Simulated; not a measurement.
# Li2Rh2Sn8, PBE: a self-consistent calculation at fixed positions

Program: an electronic-structure code (development build), plane waves with its own PAW datasets. The cell is strained, with displaced atoms. It was generated, and needn't be a real material.

## Input

Lengths are in Å, energies in eV and positions fractional. Keys for the starting density, mixing and convergence are left out.

```yaml
crystal:
  lattice:
    - [-0.237475, 6.433412, 0.039672]
    - [6.63192, -0.237475, -0.056601]
    - [3.246044, 3.063748, -5.491526]
  atoms:
    - { symbol: Li, position: [0.994342, 0.987893, 0.003085] }
    - { symbol: Li, position: [0.4909, 0.506477, 0.998679] }
    - { symbol: Rh, position: [0.240602, 0.254902, 0.495991] }
    - { symbol: Rh, position: [0.760719, 0.775867, 0.491017] }
    - { symbol: Sn, position: [0.702372, 0.524959, 0.264475] }
    - { symbol: Sn, position: [0.524677, 0.03637, 0.265177] }
    - { symbol: Sn, position: [0.028921, 0.209735, 0.260248] }
    - { symbol: Sn, position: [0.199902, 0.710601, 0.273476] }
    - { symbol: Sn, position: [0.809003, 0.296498, 0.730242] }
    - { symbol: Sn, position: [0.969183, 0.790941, 0.742236] }
    - { symbol: Sn, position: [0.479119, 0.983609, 0.721932] }
    - { symbol: Sn, position: [0.287846, 0.474612, 0.734569] }
kpoints:
  mp_grid: { grid: [3, 3, 4], shift: [0.0, 0.0, 0.5] }
magnetization:
  spin_polarized: false
scf:
  occupations: { method: fermi_dirac }
  lower_state_search: "off"
hamiltonian:
  pseudopotentials: { kind: paw }
  xc: pbe
basis:
  ecutwfc: 420
```

## Result

- Free energy: -61411.8912 eV per cell, -5117.6576 eV per atom (its zero depends on the PAW datasets)
- Energy extrapolated to zero smearing: -61411.8450 eV per cell
- Valence electrons: 152
- k-points at the start of the run: 18
- Spin: not polarised

Electrons near each atom are the smooth valence density's integral over a sphere (radii in Å: Li 1.40, Rh 1.40, Sn 1.40). The spheres may overlap, only waves up to 11 Å⁻¹ are summed, and the values aren't ionic charges.

| Atom | Electrons |
|---|---|
| Li 1 | 3.02 |
| Li 2 | 2.99 |
| Rh 3 | 16.46 |
| Rh 4 | 16.42 |
| Sn 5 | 12.34 |
| Sn 6 | 12.34 |
| Sn 7 | 12.41 |
| Sn 8 | 12.34 |
| Sn 9 | 12.34 |
| Sn 10 | 12.38 |
| Sn 11 | 12.32 |
| Sn 12 | 12.33 |

Long-wave Fourier components of the smooth valence density, as its integral over the cell times exp(-iG·r), in electrons:

| h k l | d, Å | Re | Im |
|---|---|---|---|
| 0 1 1 | 5.708 | -2.40 | -0.08 |
| 0 1 0 | 5.624 | 1.52 | -1.23 |
| 1 0 0 | 5.568 | 3.37 | -0.05 |
| 1 0 1 | 5.513 | -0.46 | 1.67 |
| 0 0 1 | 5.482 | -34.1 | -1.32 |
| 1 -1 0 | 4.785 | 7.43 | 2.09 |
| 1 1 1 | 4.450 | 8.09 | -2.93 |
| 1 -1 -1 | 3.642 | -14.8 | -0.93 |
| 1 -1 1 | 3.568 | -18.1 | -3.57 |
| 1 1 2 | 3.461 | -19.4 | 2.08 |
| 1 1 0 | 3.449 | -18.7 | 3.28 |
| 0 2 1 | 3.309 | -2.78 | -2.29 |
| 0 1 2 | 3.222 | -1.09 | -0.02 |
| 2 0 1 | 3.210 | -4.09 | 1.06 |

This state isn't known to be the ground state.
